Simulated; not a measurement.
# Sr, HSE06: a self-consistent calculation at fixed positions

Program: an electronic-structure code (development build), plane waves with its own PAW datasets. The cell is a known structure type with other elements put in, then strained and with its atoms displaced. It was generated, and needn't be a real material.

## Input

Lengths are in Å, energies in eV and positions fractional. Keys for the starting density, mixing and convergence are left out.

```yaml
crystal:
  lattice:
    - [-2.416487, 2.41426, 2.412943]
    - [2.403357, -2.414895, 2.400448]
    - [2.374164, 2.372572, -2.413578]
  atoms:
    - { symbol: Sr, position: [0.938805, 0.922639, 0.935339] }
kpoints:
  mp_grid: { grid: [3, 3, 3], shift: [0, 0, 0] }
magnetization:
  spin_polarized: false
scf:
  occupations: { method: fermi_dirac, width: 0.0131 }
hamiltonian:
  pseudopotentials: { kind: paw }
  xc: hse06
basis:
  ecutwfc: 420
```

## Result

The hybrid ran on the mesh above. Its free energy and density were then corrected to a 5×5×5 mesh, by adding the change that a PBE run showed between the two meshes.

- Free energy: -3546.7825 eV per cell, -3546.7825 eV per atom (its zero depends on the PAW datasets)
- Valence electrons: 10
- k-points at the start of the run: 14
- Spin: not polarised

Electrons near each atom are the smooth valence density's integral over a sphere (radii in Å: Sr 1.40). The spheres may overlap, only waves up to 11 Å⁻¹ are summed, and the values aren't ionic charges.

| Atom | Electrons |
|---|---|
| Sr 1 | 7.93 |

Long-wave Fourier components of the smooth valence density, as its integral over the cell times exp(-iG·r), in electrons:

| h k l | d, Å | Re | Im |
|---|---|---|---|
| 1 -1 0 | 3.411 | 5.08 | -0.52 |
| 1 0 -1 | 3.400 | 5.19 | -0.11 |
| 0 1 -1 | 3.394 | 5.14 | 0.41 |
| 1 0 0 | 3.393 | 4.79 | 1.94 |
| 0 1 0 | 3.381 | 4.58 | 2.42 |
| 0 0 1 | 3.352 | 4.73 | 2.04 |
| 1 1 -1 | 2.407 | 3.11 | 1.56 |
| 1 -1 1 | 2.393 | 3.31 | 1.04 |
| 1 -1 -1 | 2.389 | 3.01 | -1.68 |
| 2 0 -1 | 1.970 | 2.14 | 0.81 |
| 2 -1 0 | 1.968 | 2.18 | 0.63 |
| 2 -1 -1 | 1.968 | 2.26 | -0.28 |
| 1 -2 1 | 1.965 | 2.22 | -0.41 |
| 0 2 -1 | 1.963 | 1.91 | 1.21 |

This state isn't known to be the ground state.
